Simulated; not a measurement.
# Ti2Te2, PBE +U: a self-consistent calculation at fixed positions

Program: an electronic-structure code (development build), plane waves with its own PAW datasets. The cell is a known structure type with other elements put in, at an estimated volume. It was generated, and needn't be a real material.

## Input

Lengths are in Å, energies in eV and positions fractional. Keys for the starting density, mixing and convergence are left out.

```yaml
crystal:
  lattice:
    - [5.89377356, 2.94688678, 2.94688678]
    - [2.94688678, 5.89377356, 2.94688678]
    - [2.94688678, 2.94688678, 5.89377356]
  atoms:
    - { symbol: Ti, position: [0.0, 0.0, 0.0], spin: 2.0 }
    - { symbol: Ti, position: [0.5, 0.5, 0.5], spin: -2.0 }
    - { symbol: Te, position: [0.25, 0.25, 0.25] }
    - { symbol: Te, position: [0.75, 0.75, 0.75] }
kpoints:
  mp_grid: { grid: [5, 5, 5], shift: [0.5, 0.5, 0.5] }
magnetization:
  spin_polarized: true
scf:
  occupations: { method: fermi_dirac }
hamiltonian:
  pseudopotentials: { kind: paw }
  xc: pbe
  hubbard:
    projectors: all-electron-ortho-atomic
    sites: [{ species: Ti, l: d, u_eff: 4.42 }]
basis:
  ecutwfc: 420
```

## Result

- Free energy: -18956.6780 eV per cell, -4739.1695 eV per atom (its zero depends on the PAW datasets)
- Energy extrapolated to zero smearing: -18956.6780 eV per cell
- Valence electrons: 56
- k-points at the start of the run: 63 (the crystal's symmetry wasn't imposed)
- Spin: collinear
- Total spin moment of the cell: about 0.0 μB

Electrons near each atom are the smooth valence density's integral over a sphere (radii in Å: Ti 1.40, Te 1.40). The spheres may overlap, only waves up to 11 Å⁻¹ are summed, and the values aren't ionic charges. The spin moments are the program's own, from other spheres that don't overlap.

| Atom | Electrons | Spin moment, μB |
|---|---|---|
| Ti 1 | 10.58 | 1.73 |
| Ti 2 | 10.58 | -1.73 |
| Te 3 | 14.33 | 0.00 |
| Te 4 | 14.33 | 0.00 |

Long-wave Fourier components of the smooth valence density, as its integral over the cell times exp(-iG·r), in electrons:

| h k l | d, Å | Re | Im |
|---|---|---|---|
| 0 1 1 | 3.403 | -4.95 | 0.00 |
| 1 0 1 | 3.403 | -5.05 | 0.00 |
| 1 1 0 | 3.403 | -5.05 | 0.00 |
| 2 2 2 | 3.403 | -5.05 | 0.00 |
| 1 1 2 | 2.947 | 32.9 | 0.00 |
| 1 2 1 | 2.947 | 32.9 | 0.00 |
| 2 1 1 | 2.947 | 32.9 | 0.00 |
| 0 1 -1 | 2.084 | 22.8 | 0.00 |
| 1 0 -1 | 2.084 | 23.1 | 0.00 |
| 1 -1 0 | 2.084 | 23.1 | 0.00 |
| 2 3 3 | 2.084 | 23.1 | 0.00 |
| 3 2 3 | 2.084 | 22.8 | 0.00 |
| 3 3 2 | 2.084 | 22.8 | 0.00 |
| 0 0 2 | 1.777 | -1.54 | 0.00 |

This state isn't known to be the ground state.
